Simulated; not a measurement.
# BeNi, a composed functional: a self-consistent calculation at fixed positions

Program: an electronic-structure code (development build), plane waves with its own PAW datasets. The cell is a known structure type with other elements put in, then strained and with its atoms displaced. It was generated, and needn't be a real material.

## Input

Lengths are in Å, energies in eV and positions fractional. Keys for the starting density, mixing and convergence are left out.

```yaml
crystal:
  lattice:
    - [0.025827, 2.353733, 2.271857]
    - [2.273612, 0.011251, 2.286433]
    - [2.284836, 2.379532, 2.7e-05]
  atoms:
    - { symbol: Be, position: [0.987231, 0.999702, 0.012187], spin: 0.0 }
    - { symbol: Ni, position: [0.476651, 0.514513, 0.511061], spin: 2.0 }
kpoints:
  mp_grid: { grid: [4, 4, 4], shift: [0, 0, 0] }
magnetization:
  spin_polarized: true
scf:
  occupations: { method: fermi_dirac }
hamiltonian:
  pseudopotentials: { kind: paw }
  xc:
    exchange: pbe
    correlation: pbe
    exx: { coeff: 0.138, omega: 0.321 }
basis:
  ecutwfc: 420
```

## Result

The hybrid ran on the mesh above. Its free energy and density were then corrected to a 7×7×7 mesh, by adding the change that a PBE run showed between the two meshes.

- Free energy: -5930.8045 eV per cell, -2965.4023 eV per atom (its zero depends on the PAW datasets)
- Valence electrons: 20
- k-points at the start of the run: 36
- Spin: collinear, with every site's spin moment under 0.01 μB

Electrons near each atom are the smooth valence density's integral over a sphere (radii in Å: Be 1.31, Ni 1.38). The spheres may overlap, only waves up to 11 Å⁻¹ are summed, and the values aren't ionic charges.

| Atom | Electrons |
|---|---|
| Be 1 | 1.86 |
| Ni 2 | 17.54 |

Long-wave Fourier components of the smooth valence density, as its integral over the cell times exp(-iG·r), in electrons:

| h k l | d, Å | Re | Im |
|---|---|---|---|
| 1 1 1 | 2.671 | -12.5 | 0.18 |
| 0 0 1 | 2.671 | -12.5 | 0.86 |
| 0 1 0 | 2.654 | -12.4 | 1.18 |
| 1 0 0 | 2.632 | -12.3 | -1.84 |
| 1 0 1 | 2.361 | 12.0 | 0.92 |
| 1 1 0 | 2.279 | 11.7 | 0.65 |
| 0 1 1 | 2.266 | 11.5 | -1.85 |
| 1 1 2 | 1.648 | 8.71 | -0.73 |
| 0 1 -1 | 1.645 | 8.73 | -0.19 |
| 2 1 1 | 1.635 | 8.59 | 1.15 |
| 1 -1 0 | 1.622 | 8.36 | 2.03 |
| 1 2 1 | 1.612 | 8.47 | -0.90 |
| 1 0 -1 | 1.602 | 8.27 | 1.82 |
| 1 0 2 | 1.421 | -7.41 | -0.05 |

This state isn't known to be the ground state.
